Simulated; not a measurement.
# CsF3Hg, PBE: a self-consistent calculation at fixed positions

Program: an electronic-structure code (development build), plane waves with its own PAW datasets. The cell is a crystal's, with a point defect. It was generated, and needn't be a real material.

## Input

Lengths are in Å, energies in eV and positions fractional. Keys for the starting density, mixing and convergence are left out.

```yaml
crystal:
  lattice:
    - [4.559351, -0.020295, 0.049051]
    - [-0.020295, 4.670759, 0.039805]
    - [0.049051, 0.039805, 4.53942]
  atoms:
    - { symbol: Cs, position: [0.995335, 0.995899, 0.021966] }
    - { symbol: F, position: [0.48932, 0.474579, 0.492538] }
    - { symbol: F, position: [0.980894, 0.462268, 0.516471] }
    - { symbol: Hg, position: [0.523966, 0.005447, 0.477399] }
    - { symbol: F, position: [0.499598, 0.493907, 0.010575] }
kpoints:
  mp_grid: { grid: [4, 4, 4], shift: [0.0, 0.5, 0.5] }
magnetization:
  spin_polarized: false
scf:
  occupations: { method: fermi_dirac }
  lower_state_search: "off"
hamiltonian:
  pseudopotentials: { kind: paw }
  xc: pbe
basis:
  ecutwfc: 420
```

## Result

- Free energy: -21905.6132 eV per cell, -4381.1226 eV per atom (its zero depends on the PAW datasets)
- Energy extrapolated to zero smearing: -21905.5455 eV per cell
- Valence electrons: 50
- k-points at the start of the run: 32
- Spin: not polarised

Electrons near each atom are the smooth valence density's integral over a sphere (radii in Å: Cs 1.40, F 0.96, Hg 1.40). The spheres may overlap, only waves up to 11 Å⁻¹ are summed, and the values aren't ionic charges.

| Atom | Electrons |
|---|---|
| Cs 1 | 6.70 |
| F 2 | 6.51 |
| F 3 | 6.54 |
| Hg 4 | 18.42 |
| F 5 | 6.54 |

Long-wave Fourier components of the smooth valence density, as the integral over the cell of the density times exp(-iG·r), in electrons:

| h k l | d, Å | Re | Im |
|---|---|---|---|
| 0 1 0 | 4.670 | 2.45 | -3.17 |
| 1 0 0 | 4.558 | -16.7 | 2.88 |
| 0 0 1 | 4.538 | -16.7 | -3.04 |
| 0 1 1 | 3.283 | -4.34 | 0.21 |
| 1 -1 0 | 3.277 | -4.13 | 1.55 |
| 1 0 1 | 3.252 | 10.8 | 0.42 |
| 1 1 0 | 3.247 | -3.80 | 2.11 |
| 0 1 -1 | 3.227 | -4.39 | 4.83 |
| 1 0 -1 | 3.182 | 10.1 | -4.73 |
| 1 1 1 | 2.676 | 18.8 | -0.85 |
| 1 -1 1 | 2.661 | 18.5 | -1.43 |
| 1 -1 -1 | 2.652 | 18.2 | -1.80 |
| 1 1 -1 | 2.607 | 17.1 | -1.24 |
| 0 2 0 | 2.335 | 24.2 | 3.29 |

This state isn't known to be the ground state.
